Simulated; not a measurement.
# Mg2Ti2O6, PBE +U: a self-consistent calculation at fixed positions

Program: an electronic-structure code (development build), plane waves with its own PAW datasets. The cell matches entry 9003758 of the Crystallography Open Database, at 1.002 times its volume per atom.

## Input

Lengths are in Å, energies in eV and positions fractional. Keys for the starting density, mixing and convergence are left out.

```yaml
crystal:
  lattice:
    - [2.52840523, 1.45977131, 4.63524617]
    - [-2.52840523, 1.45977131, 4.63524617]
    - [0.0, -2.91955262, 4.63524617]
  atoms:
    - { symbol: Mg, position: [0.35563, 0.35563, 0.35563] }
    - { symbol: Mg, position: [0.64437, 0.64437, 0.64437] }
    - { symbol: Ti, position: [0.14496, 0.14496, 0.14496] }
    - { symbol: Ti, position: [0.85504, 0.85504, 0.85504] }
    - { symbol: O, position: [0.56231, 0.95231, 0.22461] }
    - { symbol: O, position: [0.22461, 0.56231, 0.95231] }
    - { symbol: O, position: [0.95231, 0.22461, 0.56231] }
    - { symbol: O, position: [0.43769, 0.04769, 0.77539] }
    - { symbol: O, position: [0.77539, 0.43769, 0.04769] }
    - { symbol: O, position: [0.04769, 0.77539, 0.43769] }
kpoints:
  mp_grid: { grid: [4, 4, 4], shift: [0.0, 0.0, 0.0] }
magnetization:
  spin_polarized: false
scf:
  occupations: { method: fermi_dirac }
hamiltonian:
  pseudopotentials: { kind: paw }
  xc: pbe
  hubbard:
    projectors: all-electron-ortho-atomic
    sites: [{ species: Ti, l: d, u_eff: 4.95 }]
basis:
  ecutwfc: 420
```

## Result

- Free energy: -12257.8426 eV per cell, -1225.7843 eV per atom (its zero depends on the PAW datasets)
- Energy extrapolated to zero smearing: -12257.8426 eV per cell
- Valence electrons: 80
- k-points at the start of the run: 14
- Spin: not polarised

Electrons near each atom are the smooth valence density's integral over a sphere (radii in Å: Mg 1.40, Ti 1.40, O 0.95). The spheres may overlap, only waves up to 11 Å⁻¹ are summed, and the values aren't ionic charges.

| Atom | Electrons |
|---|---|
| Mg 1 | 9.60 |
| Mg 2 | 9.60 |
| Ti 3 | 11.99 |
| Ti 4 | 11.99 |
| O 5 | 5.81 |
| O 6 | 5.81 |
| O 7 | 5.81 |
| O 8 | 5.81 |
| O 9 | 5.81 |
| O 10 | 5.81 |

Eigenvalues of the Hubbard occupation matrices (for one spin):

- Ti 3 3d: 0.15 0.16 0.16 0.30 0.30
- Ti 4 3d: 0.15 0.16 0.16 0.30 0.30

Long-wave Fourier components of the smooth valence density, as its integral over the cell times exp(-iG·r), in electrons:

| h k l | d, Å | Re | Im |
|---|---|---|---|
| 1 1 1 | 4.635 | -3.91 | 0.00 |
| 0 0 1 | 4.177 | 2.82 | 0.00 |
| 0 1 0 | 4.177 | 2.82 | 0.00 |
| 1 0 0 | 4.177 | 2.82 | 0.00 |
| 0 1 1 | 3.705 | -11.0 | 0.00 |
| 1 0 1 | 3.705 | -11.0 | 0.00 |
| 1 1 0 | 3.705 | -11.0 | 0.00 |
| 1 1 2 | 2.723 | -21.0 | 0.00 |
| 1 2 1 | 2.723 | -21.0 | 0.00 |
| 2 1 1 | 2.723 | -21.0 | 0.00 |
| 0 1 -1 | 2.528 | 13.9 | 0.00 |
| 1 0 -1 | 2.528 | 13.9 | 0.00 |
| 1 -1 0 | 2.528 | 13.9 | 0.00 |
| 1 2 2 | 2.348 | -0.69 | 0.00 |

This state isn't known to be the ground state.
